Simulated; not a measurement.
# Ba3Si6, a composed functional: a self-consistent calculation at fixed positions

Program: an electronic-structure code (development build), plane waves with its own PAW datasets. The cell is a known structure type with other elements put in, at an estimated volume, with no exact symmetry. It was generated, and needn't be a real material.

## Input

Lengths are in Å, energies in eV and positions fractional. Keys for the starting density, mixing and convergence are left out.

```yaml
crystal:
  lattice:
    - [2.60376086, 4.58169535, -0.01519511]
    - [-2.68907484, 4.63095198, 0.05102235]
    - [-0.09510347, 0.02970805, 7.78285371]
  atoms:
    - { symbol: Ba, position: [0.50165, 0.999536, 0.83374] }
    - { symbol: Ba, position: [0.020501, 0.498069, 0.162252] }
    - { symbol: Ba, position: [0.512719, 0.482328, 0.495379] }
    - { symbol: Si, position: [0.156259, 0.681238, 0.833142] }
    - { symbol: Si, position: [0.309375, 0.849528, 0.148096] }
    - { symbol: Si, position: [0.15093, 0.180332, 0.501743] }
    - { symbol: Si, position: [0.838197, 0.336333, 0.813672] }
    - { symbol: Si, position: [0.675839, 0.154195, 0.172557] }
    - { symbol: Si, position: [0.858974, 0.823741, 0.489732] }
kpoints:
  mp_grid: { grid: [4, 4, 3], shift: [0.5, 0.5, 0.0] }
magnetization:
  spin_polarized: false
scf:
  occupations: { method: fermi_dirac }
  lower_state_search: "off"
hamiltonian:
  pseudopotentials: { kind: paw }
  xc: { exchange: r2scan, correlation: pbe }
basis:
  ecutwfc: 500
```

## Result

- Free energy: -21718.2392 eV per cell, -2413.1377 eV per atom (its zero depends on the PAW datasets)
- Energy extrapolated to zero smearing: -21718.1179 eV per cell
- Valence electrons: 54
- k-points at the start of the run: 24
- Spin: not polarised

Electrons near each atom are the smooth valence density's integral over a sphere (radii in Å: Ba 1.40, Si 1.40). The spheres may overlap, only waves up to 11 Å⁻¹ are summed, and the values aren't ionic charges.

| Atom | Electrons |
|---|---|
| Ba 1 | 7.65 |
| Ba 2 | 7.65 |
| Ba 3 | 7.66 |
| Si 4 | 3.14 |
| Si 5 | 3.14 |
| Si 6 | 3.15 |
| Si 7 | 3.15 |
| Si 8 | 3.14 |
| Si 9 | 3.12 |

Long-wave Fourier components of the smooth valence density, as its integral over the cell times exp(-iG·r), in electrons:

| h k l | d, Å | Re | Im |
|---|---|---|---|
| 0 0 1 | 7.781 | 0.08 | 0.02 |
| 0 1 0 | 4.625 | -3.49 | -0.69 |
| 1 1 0 | 4.606 | -3.41 | 1.05 |
| 1 0 0 | 4.552 | -2.57 | -0.37 |
| 0 1 1 | 4.020 | 3.73 | 6.63 |
| 1 1 1 | 3.976 | -5.87 | -0.12 |
| 1 0 -1 | 3.959 | 3.57 | 4.48 |
| 1 1 -1 | 3.951 | -7.85 | 0.27 |
| 0 1 -1 | 3.932 | 3.87 | -4.46 |
| 1 0 1 | 3.899 | 2.43 | -6.60 |
| 0 0 2 | 3.890 | 0.14 | -0.01 |
| 0 1 2 | 3.015 | -2.75 | 3.95 |
| 1 0 -2 | 2.983 | -1.57 | 4.29 |
| 1 1 2 | 2.983 | 4.47 | -0.06 |

This state isn't known to be the ground state.
